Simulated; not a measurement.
# Li6Hg2F5Be2Rb, PBE: a self-consistent calculation at fixed positions

Program: an electronic-structure code (development build), plane waves with its own PAW datasets. The cell is a stack of two films. It was generated, and needn't be a real material.

## Input

Lengths are in Å, energies in eV and positions fractional. Keys for the starting density, mixing and convergence are left out.

```yaml
crystal:
  lattice:
    - [4.735304, 0.049987, -0.008954]
    - [2.387421, 4.160674, -0.000437]
    - [-0.027607, 0.01411, 14.54013]
  atoms:
    - { symbol: Li, position: [0.351952, 0.647901, 0.165235] }
    - { symbol: Li, position: [0.680106, 0.978619, 0.430681] }
    - { symbol: Li, position: [0.686611, 0.985464, 0.032219] }
    - { symbol: Li, position: [0.022334, 0.299059, 0.300347] }
    - { symbol: Hg, position: [0.025835, 0.322803, 0.09737] }
    - { symbol: Hg, position: [0.36086, 0.640761, 0.364136] }
    - { symbol: Li, position: [0.669696, 0.998652, 0.230539] }
    - { symbol: Li, position: [0.006566, 0.317092, 0.499481] }
    - { symbol: F, position: [0.246831, 0.318828, 0.939647] }
    - { symbol: F, position: [0.48774, 0.902025, 0.632078] }
    - { symbol: Be, position: [0.626552, 0.576019, 0.677421] }
    - { symbol: F, position: [0.59413, 0.646996, 0.780424] }
    - { symbol: F, position: [0.977055, 0.315716, 0.653814] }
    - { symbol: Be, position: [0.285613, 0.233358, 0.616763] }
    - { symbol: F, position: [0.391659, 0.460152, 0.652536] }
    - { symbol: Rb, position: [0.935547, 0.96941, 0.859468] }
kpoints:
  mp_grid: { grid: [5, 4, 2], shift: [0.0, 0.0, 0.0] }
magnetization:
  spin_polarized: false
scf:
  occupations: { method: gaussian, width: 0.0196 }
  lower_state_search: "off"
hamiltonian:
  pseudopotentials: { kind: paw }
  xc: pbe
basis:
  ecutwfc: 420
```

## Result

- Free energy: -36358.5544 eV per cell, -2272.4097 eV per atom (its zero depends on the PAW datasets)
- Energy extrapolated to zero smearing: -36358.5537 eV per cell
- Valence electrons: 106
- k-points at the start of the run: 22
- Spin: not polarised

Electrons near each atom are the smooth valence density's integral over a sphere (radii in Å: Li 1.40, Hg 1.40, F 0.96, Be 1.31, Rb 1.40). The spheres may overlap, only waves up to 11 Å⁻¹ are summed, and the values aren't ionic charges.

| Atom | Electrons |
|---|---|
| Li 1 | 2.58 |
| Li 2 | 2.56 |
| Li 3 | 2.52 |
| Li 4 | 2.60 |
| Hg 5 | 18.55 |
| Hg 6 | 18.54 |
| Li 7 | 2.50 |
| Li 8 | 2.64 |
| F 9 | 6.64 |
| F 10 | 6.90 |
| Be 11 | 6.45 |
| F 12 | 6.76 |
| F 13 | 6.88 |
| Be 14 | 6.78 |
| F 15 | 6.85 |
| Rb 16 | 7.45 |

Long-wave Fourier components of the smooth valence density, as its integral over the cell times exp(-iG·r), in electrons:

| h k l | d, Å | Re | Im |
|---|---|---|---|
| 0 0 1 | 14.540 | -0.17 | -0.57 |
| 0 0 2 | 7.270 | -4.28 | -6.66 |
| 0 0 3 | 4.847 | 19.7 | -14.0 |
| 1 1 0 | 4.137 | -0.52 | -17.1 |
| 0 1 0 | 4.135 | -18.0 | -7.42 |
| 1 0 0 | 4.082 | -0.16 | -15.1 |
| 1 1 -1 | 3.981 | -15.6 | 5.34 |
| 0 1 1 | 3.980 | 4.26 | -11.8 |
| 1 1 1 | 3.976 | -13.6 | -6.60 |
| 0 1 -1 | 3.975 | 3.05 | -22.0 |
| 1 0 -1 | 3.935 | 29.8 | 9.82 |
| 1 0 1 | 3.926 | 12.4 | -1.71 |
| 0 0 4 | 3.635 | -36.5 | -2.63 |
| 1 1 -2 | 3.599 | 4.99 | -18.3 |

This state isn't known to be the ground state.
